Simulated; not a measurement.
# C6Al6Sc2, r2SCAN: a self-consistent calculation at fixed positions

Program: an electronic-structure code (development build), plane waves with its own PAW datasets. The cell is a crystal's, with a point defect. It was generated, and needn't be a real material.

## Input

Lengths are in Å, energies in eV and positions fractional. Keys for the starting density, mixing and convergence are left out.

```yaml
crystal:
  lattice:
    - [3.291548, 0.000337, -0.000519]
    - [-1.645482, 2.853617, -0.002944]
    - [-0.002596, -0.018494, 16.466155]
  atoms:
    - { symbol: C, position: [0.39424, 0.723649, 0.248225] }
    - { symbol: C, position: [0.691588, 0.281827, 0.758155] }
    - { symbol: C, position: [0.326756, 0.719125, 0.578096] }
    - { symbol: Al, position: [0.65197, 0.356485, 0.091246] }
    - { symbol: C, position: [0.295937, 0.67135, 0.910534] }
    - { symbol: C, position: [0.594752, 0.299253, 0.418252] }
    - { symbol: Sc, position: [0.999441, 0.95412, 0.999097] }
    - { symbol: Sc, position: [0.948759, 0.001205, 0.493723] }
    - { symbol: Al, position: [0.28253, 0.704861, 0.135116] }
    - { symbol: Al, position: [0.653993, 0.305248, 0.627253] }
    - { symbol: Al, position: [0.260454, 0.571955, 0.370407] }
    - { symbol: Al, position: [0.650567, 0.409706, 0.858886] }
    - { symbol: C, position: [0.342802, 0.618854, 0.739629] }
    - { symbol: Al, position: [0.5978, 0.278426, 0.256036] }
kpoints:
  mp_grid: { grid: [6, 6, 2], shift: [0.0, 0.5, 0.5] }
magnetization:
  spin_polarized: false
scf:
  occupations: { method: fermi_dirac, width: 0.0144 }
  lower_state_search: "off"
hamiltonian:
  pseudopotentials: { kind: paw }
  xc: r2scan
total_charge: -1
basis:
  ecutwfc: 500
```

## Result

- Free energy: -9009.7385 eV per cell, -643.5528 eV per atom (its zero depends on the PAW datasets)
- Energy extrapolated to zero smearing: -9009.7371 eV per cell
- Valence electrons: 65
- k-points at the start of the run: 36
- Spin: not polarised

Electrons near each atom are the smooth valence density's integral over a sphere (radii in Å: C 1.06, Al 1.40, Sc 1.40). The spheres may overlap, only waves up to 11 Å⁻¹ are summed, and the values aren't ionic charges.

| Atom | Electrons |
|---|---|
| C 1 | 4.38 |
| C 2 | 3.84 |
| C 3 | 3.98 |
| Al 4 | 3.65 |
| C 5 | 3.92 |
| C 6 | 4.05 |
| Sc 7 | 10.24 |
| Sc 8 | 10.13 |
| Al 9 | 3.60 |
| Al 10 | 2.79 |
| Al 11 | 3.08 |
| Al 12 | 3.30 |
| C 13 | 3.44 |
| Al 14 | 3.66 |

Long-wave Fourier components of the smooth valence density, as its integral over the cell times exp(-iG·r), in electrons:

| h k l | d, Å | Re | Im |
|---|---|---|---|
| 0 0 1 | 16.466 | -1.49 | 1.19 |
| 0 0 2 | 8.233 | 12.3 | 2.05 |
| 0 0 3 | 5.489 | -1.34 | -0.80 |
| 0 0 4 | 4.117 | 15.6 | 2.53 |
| 0 0 5 | 3.293 | 1.36 | 1.05 |
| 0 1 0 | 2.854 | 5.84 | 4.75 |
| 1 0 0 | 2.852 | 2.87 | -1.80 |
| 1 -1 0 | 2.851 | 2.80 | 3.14 |
| 0 1 -1 | 2.813 | -0.36 | 5.28 |
| 0 1 1 | 2.811 | -0.18 | 1.03 |
| 1 0 -1 | 2.811 | 1.71 | -2.61 |
| 1 -1 1 | 2.810 | -0.39 | -4.50 |
| 1 0 1 | 2.809 | 2.81 | -2.49 |
| 1 -1 -1 | 2.809 | 1.76 | -0.16 |

This state isn't known to be the ground state.
